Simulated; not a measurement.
# Ti10Rh2Sb4, a composed functional: a self-consistent calculation at fixed positions

Program: an electronic-structure code (development build), plane waves with its own PAW datasets. The cell is strained, with displaced atoms. It was generated, and needn't be a real material.

## Input

Lengths are in Å, energies in eV and positions fractional. Keys for the starting density, mixing and convergence are left out.

```yaml
crystal:
  lattice:
    - [-0.012709, -0.030822, 5.397108]
    - [5.260209, -5.301161, 2.716425]
    - [5.319165, 5.347408, -2.741503]
  atoms:
    - { symbol: Ti, position: [0.225849, 0.853264, 0.279642] }
    - { symbol: Ti, position: [0.005439, 0.716346, 0.863345] }
    - { symbol: Ti, position: [0.788156, 0.160766, 0.730258] }
    - { symbol: Ti, position: [0.898733, 0.29183, 0.140253] }
    - { symbol: Ti, position: [0.30797, 0.270655, 0.872738] }
    - { symbol: Ti, position: [0.45198, 0.851729, 0.711156] }
    - { symbol: Ti, position: [0.783051, 0.683612, 0.11813] }
    - { symbol: Ti, position: [0.58799, 0.139377, 0.288486] }
    - { symbol: Ti, position: [0.756483, 0.512355, 0.500309] }
    - { symbol: Ti, position: [0.245357, 0.495797, 0.489189] }
    - { symbol: Rh, position: [0.26449, 0.008909, 0.022224] }
    - { symbol: Rh, position: [0.810844, 0.00678, 0.022024] }
    - { symbol: Sb, position: [0.678635, 0.502281, 0.839384] }
    - { symbol: Sb, position: [0.167108, 0.175296, 0.485301] }
    - { symbol: Sb, position: [0.292509, 0.521715, 0.136506] }
    - { symbol: Sb, position: [0.888761, 0.837598, 0.510508] }
kpoints:
  mp_grid: { grid: [4, 3, 3], shift: [0.0, 0.5, 0.0] }
magnetization:
  spin_polarized: false
scf:
  occupations: { method: gaussian, width: 0.2461 }
  lower_state_search: "off"
hamiltonian:
  pseudopotentials: { kind: paw }
  xc:
    exchange: { pbe: { weight: 1.0, kappa: 1.269, mu: 0.1817 } }
    correlation: lda
basis:
  ecutwfc: 420
```

## Result

- Free energy: -64055.3354 eV per cell, -4003.4585 eV per atom (its zero depends on the PAW datasets)
- Energy extrapolated to zero smearing: -64055.0130 eV per cell
- Valence electrons: 214
- k-points at the start of the run: 19
- Spin: not polarised

Electrons near each atom are the smooth valence density's integral over a sphere (radii in Å: Ti 1.40, Rh 1.40, Sb 1.40). The spheres may overlap, only waves up to 11 Å⁻¹ are summed, and the values aren't ionic charges.

| Atom | Electrons |
|---|---|
| Ti 1 | 10.93 |
| Ti 2 | 11.07 |
| Ti 3 | 10.81 |
| Ti 4 | 10.96 |
| Ti 5 | 10.82 |
| Ti 6 | 10.78 |
| Ti 7 | 11.05 |
| Ti 8 | 10.80 |
| Ti 9 | 10.85 |
| Ti 10 | 10.93 |
| Rh 11 | 16.43 |
| Rh 12 | 16.59 |
| Sb 13 | 13.51 |
| Sb 14 | 13.38 |
| Sb 15 | 13.51 |
| Sb 16 | 13.35 |

Long-wave Fourier components of the smooth valence density, as its integral over the cell times exp(-iG·r), in electrons:

| h k l | d, Å | Re | Im |
|---|---|---|---|
| 0 0 1 | 7.527 | 19.5 | -3.82 |
| 0 1 0 | 7.462 | 10.7 | -0.33 |
| 0 1 -1 | 5.309 | 12.0 | 2.82 |
| 0 1 1 | 5.290 | 9.20 | -4.22 |
| 1 1 -1 | 4.833 | -2.09 | 5.11 |
| 1 0 -1 | 4.816 | 11.0 | 9.31 |
| 1 1 0 | 4.798 | 0.32 | 2.90 |
| 1 0 0 | 4.789 | 13.7 | 3.57 |
| 0 0 2 | 3.763 | 22.3 | -5.12 |
| 0 2 0 | 3.731 | 12.3 | -8.72 |
| 1 1 -2 | 3.592 | -11.9 | 8.25 |
| 1 0 -2 | 3.583 | 18.7 | -2.40 |
| 1 2 -1 | 3.571 | 8.25 | -8.66 |
| 1 2 0 | 3.554 | -5.56 | -2.26 |

This state isn't known to be the ground state.
